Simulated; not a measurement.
# Se2OsSc6, PBE: a self-consistent calculation at fixed positions

Program: an electronic-structure code (development build), plane waves with its own PAW datasets. The cell is a known structure type with other elements put in, then strained and with its atoms displaced. It was generated, and needn't be a real material.

## Input

Lengths are in Å, energies in eV and positions fractional. Keys for the starting density, mixing and convergence are left out.

```yaml
crystal:
  lattice:
    - [7.638517, 0.020694, 0.034353]
    - [-3.801337, 6.558771, -0.005493]
    - [0.017404, 0.006835, 3.872184]
  atoms:
    - { symbol: Se, position: [0.349125, 0.682358, 0.994708] }
    - { symbol: Se, position: [0.658454, 0.347162, 0.022297] }
    - { symbol: Os, position: [0.99297, 0.990388, 0.501622] }
    - { symbol: Sc, position: [0.614719, 0.027271, 0.512848] }
    - { symbol: Sc, position: [0.389284, 0.393215, 0.493972] }
    - { symbol: Sc, position: [0.007534, 0.61917, 0.502892] }
    - { symbol: Sc, position: [0.273003, 0.017856, 0.018055] }
    - { symbol: Sc, position: [0.782075, 0.790003, 0.967111] }
    - { symbol: Sc, position: [0.002046, 0.254331, 0.979427] }
kpoints:
  mp_grid: { grid: [3, 3, 5], shift: [0.0, 0.5, 0.0] }
magnetization:
  spin_polarized: false
scf:
  occupations: { method: fermi_dirac }
  lower_state_search: "off"
hamiltonian:
  pseudopotentials: { kind: paw }
  xc: pbe
basis:
  ecutwfc: 420
```

## Result

- Free energy: -35144.4902 eV per cell, -3904.9434 eV per atom (its zero depends on the PAW datasets)
- Energy extrapolated to zero smearing: -35144.3374 eV per cell
- Valence electrons: 114
- k-points at the start of the run: 23
- Spin: not polarised

Electrons near each atom are the smooth valence density's integral over a sphere (radii in Å: Se 1.40, Os 1.40, Sc 1.40). The spheres may overlap, only waves up to 11 Å⁻¹ are summed, and the values aren't ionic charges.

| Atom | Electrons |
|---|---|
| Se 1 | 15.04 |
| Se 2 | 15.08 |
| Os 3 | 14.99 |
| Sc 4 | 9.45 |
| Sc 5 | 9.43 |
| Sc 6 | 9.45 |
| Sc 7 | 9.63 |
| Sc 8 | 9.90 |
| Sc 9 | 9.63 |

Long-wave Fourier components of the smooth valence density, as its integral over the cell times exp(-iG·r), in electrons:

| h k l | d, Å | Re | Im |
|---|---|---|---|
| 1 0 0 | 6.619 | 3.00 | 0.53 |
| 1 -1 0 | 6.588 | 4.76 | -1.57 |
| 0 1 0 | 6.569 | 6.50 | -0.25 |
| 0 0 1 | 3.872 | 13.2 | 0.95 |
| 2 -1 0 | 3.819 | 20.0 | 1.08 |
| 1 1 0 | 3.808 | 18.2 | 5.47 |
| 1 -2 0 | 3.790 | 18.7 | 2.82 |
| 1 0 1 | 3.356 | -13.4 | 1.71 |
| 1 -1 1 | 3.347 | -13.3 | 1.72 |
| 0 1 1 | 3.341 | -11.9 | 1.39 |
| 0 1 -1 | 3.331 | -7.08 | -0.88 |
| 1 -1 -1 | 3.329 | -5.73 | -0.56 |
| 1 0 -1 | 3.328 | -11.4 | -2.26 |
| 2 0 0 | 3.309 | 4.27 | 5.15 |

This state isn't known to be the ground state.
